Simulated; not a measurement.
# Sn2TbIn2, r2SCAN: a self-consistent calculation at fixed positions

Program: an electronic-structure code (development build), plane waves with its own PAW datasets. The cell is a known structure type with other elements put in, then strained and with its atoms displaced. It was generated, and needn't be a real material.

## Input

Lengths are in Å, energies in eV and positions fractional. Keys for the starting density, mixing and convergence are left out.

```yaml
crystal:
  lattice:
    - [0.069482, 4.682419, 0.028951]
    - [4.975253, 0.069482, 0.010252]
    - [2.510643, 2.342842, -5.343098]
  atoms:
    - { symbol: Sn, position: [0.387219, 0.365745, 0.245464] }
    - { symbol: Sn, position: [0.604063, 0.628721, 0.757928] }
    - { symbol: Tb, position: [0.01447, 0.021472, 0.007913] }
    - { symbol: In, position: [0.741147, 0.230536, 0.536188] }
    - { symbol: In, position: [0.251623, 0.750488, 0.48118] }
kpoints:
  mp_grid: { grid: [4, 4, 4], shift: [0.0, 0.0, 0.0] }
magnetization:
  spin_polarized: false
scf:
  occupations: { method: fermi_dirac, width: 0.1119 }
  lower_state_search: standard
hamiltonian:
  pseudopotentials: { kind: paw }
  xc: r2scan
basis:
  ecutwfc: 500
```

## Result

- Free energy: -33251.9854 eV per cell, -6650.3971 eV per atom (its zero depends on the PAW datasets)
- Energy extrapolated to zero smearing: -33251.8280 eV per cell
- Valence electrons: 73
- k-points at the start of the run: 36
- Spin: not polarised

Electrons near each atom are the smooth valence density's integral over a sphere (radii in Å: Sn 1.40, Tb 1.40, In 1.40). The spheres may overlap, only waves up to 11 Å⁻¹ are summed, and the values aren't ionic charges.

| Atom | Electrons |
|---|---|
| Sn 1 | 12.51 |
| Sn 2 | 12.54 |
| Tb 3 | 16.76 |
| In 4 | 11.66 |
| In 5 | 11.67 |

Long-wave Fourier components of the smooth valence density, as its integral over the cell times exp(-iG·r), in electrons:

| h k l | d, Å | Re | Im |
|---|---|---|---|
| 0 0 1 | 5.362 | -4.48 | 0.35 |
| 0 1 0 | 4.519 | 1.29 | -2.18 |
| 0 1 1 | 4.505 | 0.32 | -2.82 |
| 1 0 0 | 4.309 | -2.61 | -1.79 |
| 1 0 1 | 4.271 | -2.31 | -2.17 |
| 1 1 1 | 3.459 | 13.7 | -3.38 |
| 1 -1 0 | 3.361 | 13.6 | 1.35 |
| 1 1 0 | 2.922 | 26.8 | -1.31 |
| 0 1 -1 | 2.908 | 19.2 | -1.04 |
| 0 1 2 | 2.897 | 16.7 | -2.46 |
| 1 1 2 | 2.891 | 25.1 | -3.99 |
| 1 0 -1 | 2.858 | 23.5 | 0.13 |
| 1 -1 -1 | 2.856 | 28.3 | 1.36 |
| 1 -1 1 | 2.840 | 23.5 | -1.35 |

This state isn't known to be the ground state.
